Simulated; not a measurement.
# SiF6N2Cu, a composed functional: a self-consistent calculation at fixed positions

Program: an electronic-structure code (development build), plane waves with its own PAW datasets. The cell is a crystal's, with a point defect. It was generated, and needn't be a real material.

## Input

Lengths are in Å, energies in eV and positions fractional. Keys for the starting density, mixing and convergence are left out.

```yaml
crystal:
  lattice:
    - [6.045607, -0.041788, 0.010212]
    - [-3.058992, 5.28073, 0.029422]
    - [0.008457, 0.033017, 5.041077]
  atoms:
    - { symbol: Si, position: [0.013275, 0.038558, 0.002898] }
    - { symbol: F, position: [0.131984, 0.850329, 0.218058] }
    - { symbol: F, position: [0.140145, 0.25479, 0.196828] }
    - { symbol: F, position: [0.726481, 0.884993, 0.209884] }
    - { symbol: F, position: [0.854758, 0.098148, 0.823698] }
    - { symbol: F, position: [0.232926, 0.114057, 0.83906] }
    - { symbol: F, position: [0.844868, 0.730269, 0.829741] }
    - { symbol: "N", position: [0.307371, 0.631248, 0.234672] }
    - { symbol: "N", position: [0.667916, 0.335398, 0.76354] }
    - { symbol: Cu, position: [0.35245, 0.609026, 0.782881] }
kpoints:
  mp_grid: { grid: [4, 4, 4], shift: [0.0, 0.0, 0.0] }
magnetization:
  spin_polarized: false
scf:
  occupations: { method: fermi_dirac, width: 0.0646 }
  lower_state_search: "off"
hamiltonian:
  pseudopotentials: { kind: paw }
  xc: { exchange: r2scan, correlation: pbesol }
basis:
  ecutwfc: 500
```

## Result

- Free energy: -12900.7041 eV per cell, -1290.0704 eV per atom (its zero depends on the PAW datasets)
- Energy extrapolated to zero smearing: -12900.6233 eV per cell
- Valence electrons: 75
- k-points at the start of the run: 36
- Spin: not polarised

Electrons near each atom are the smooth valence density's integral over a sphere (radii in Å: Si 1.40, F 0.96, N 1.02, Cu 1.40). The spheres may overlap, only waves up to 11 Å⁻¹ are summed, and the values aren't ionic charges.

| Atom | Electrons |
|---|---|
| Si 1 | 10.26 |
| F 2 | 6.66 |
| F 3 | 6.90 |
| F 4 | 6.73 |
| F 5 | 6.93 |
| F 6 | 6.99 |
| F 7 | 6.71 |
| N 8 | 4.05 |
| N 9 | 3.97 |
| Cu 10 | 17.70 |

Long-wave Fourier components of the smooth valence density, as its integral over the cell times exp(-iG·r), in electrons:

| h k l | d, Å | Re | Im |
|---|---|---|---|
| 1 -1 0 | 5.273 | 14.7 | 18.5 |
| 0 1 0 | 5.259 | 1.97 | 11.2 |
| 1 0 0 | 5.210 | 4.43 | -13.1 |
| 0 0 1 | 5.041 | 20.8 | 14.5 |
| 0 1 1 | 3.663 | 4.54 | -10.4 |
| 1 -1 -1 | 3.650 | 12.1 | 2.61 |
| 1 0 1 | 3.640 | 3.90 | -11.8 |
| 1 -1 1 | 3.637 | 2.79 | 4.46 |
| 0 1 -1 | 3.615 | 4.18 | 12.1 |
| 1 0 -1 | 3.606 | 4.92 | 7.08 |
| 1 -2 0 | 3.051 | 11.9 | -7.36 |
| 2 -1 0 | 3.023 | 12.6 | -8.78 |
| 1 1 0 | 3.015 | 15.3 | 4.70 |
| 2 -2 0 | 2.636 | -26.5 | 1.20 |

This state isn't known to be the ground state.
